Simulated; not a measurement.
# Pd2Cl4, PBE with spin-orbit coupling: a self-consistent calculation at fixed positions

Program: an electronic-structure code (development build), plane waves with its own PAW datasets. The cell is strained, with displaced atoms. It was generated, and needn't be a real material.

## Input

Lengths are in Å, energies in eV and positions fractional. Keys for the starting density, mixing and convergence are left out.

```yaml
crystal:
  lattice:
    - [3.905506, -0.001544, -0.01025]
    - [-0.001353, 3.424033, 0.025501]
    - [-0.029594, 0.083984, 11.296338]
  atoms:
    - { symbol: Pd, position: [0.002828, 0.50034, 0.004803], spin: 1, spin_axis: [-0.00262, 0.00743, 0.99997] }
    - { symbol: Pd, position: [0.494603, 0.013582, 0.489087], spin: 1, spin_axis: [-0.00262, 0.00743, 0.99997] }
    - { symbol: Cl, position: [0.197225, 0.991918, 0.14327] }
    - { symbol: Cl, position: [0.314874, 0.510656, 0.633256] }
    - { symbol: Cl, position: [0.700037, 0.486783, 0.365397] }
    - { symbol: Cl, position: [0.830341, 0.978835, 0.878385] }
kpoints:
  mp_grid: { grid: [5, 5, 2], shift: [0.5, 0.5, 0.0] }
magnetization:
  noncollinear: true
  spin_orbit: true
scf:
  occupations: { method: fermi_dirac, width: 0.0158 }
hamiltonian:
  pseudopotentials: { kind: paw_fr }
  xc: pbe
basis:
  ecutwfc: 420
```

## Result

- Free energy: -18270.2781 eV per cell, -3045.0463 eV per atom (its zero depends on the PAW datasets)
- Energy extrapolated to zero smearing: -18270.2781 eV per cell
- Valence electrons: 64
- k-points at the start of the run: 50
- Spin: spinor wavefunctions, with every site's spin moment under 0.01 μB

Electrons near each atom are the smooth valence density's integral over a sphere (radii in Å: Pd 1.40, Cl 1.28). The spheres may overlap, only waves up to 11 Å⁻¹ are summed, and the values aren't ionic charges.

| Atom | Electrons |
|---|---|
| Pd 1 | 17.23 |
| Pd 2 | 17.17 |
| Cl 3 | 6.15 |
| Cl 4 | 6.13 |
| Cl 5 | 6.21 |
| Cl 6 | 6.23 |

Long-wave Fourier components of the smooth valence density, as its integral over the cell times exp(-iG·r), in electrons:

| h k l | d, Å | Re | Im |
|---|---|---|---|
| 0 0 1 | 11.295 | 0.10 | -2.35 |
| 0 0 2 | 5.648 | 28.8 | 1.28 |
| 1 0 0 | 3.905 | 0.47 | -0.88 |
| 0 0 3 | 3.765 | 0.53 | -2.41 |
| 1 0 -1 | 3.697 | 30.7 | -0.26 |
| 1 0 1 | 3.685 | 30.9 | 0.90 |
| 0 1 0 | 3.424 | -0.06 | -0.37 |
| 0 1 1 | 3.290 | -15.0 | 0.80 |
| 0 1 -1 | 3.263 | -13.5 | 2.46 |
| 1 0 -2 | 3.220 | 13.7 | 1.71 |
| 1 0 2 | 3.204 | -13.3 | -1.17 |
| 0 1 2 | 2.947 | 0.35 | 1.38 |
| 0 1 -2 | 2.909 | -0.36 | -3.25 |
| 0 0 4 | 2.824 | 9.44 | 3.29 |

This state isn't known to be the ground state.
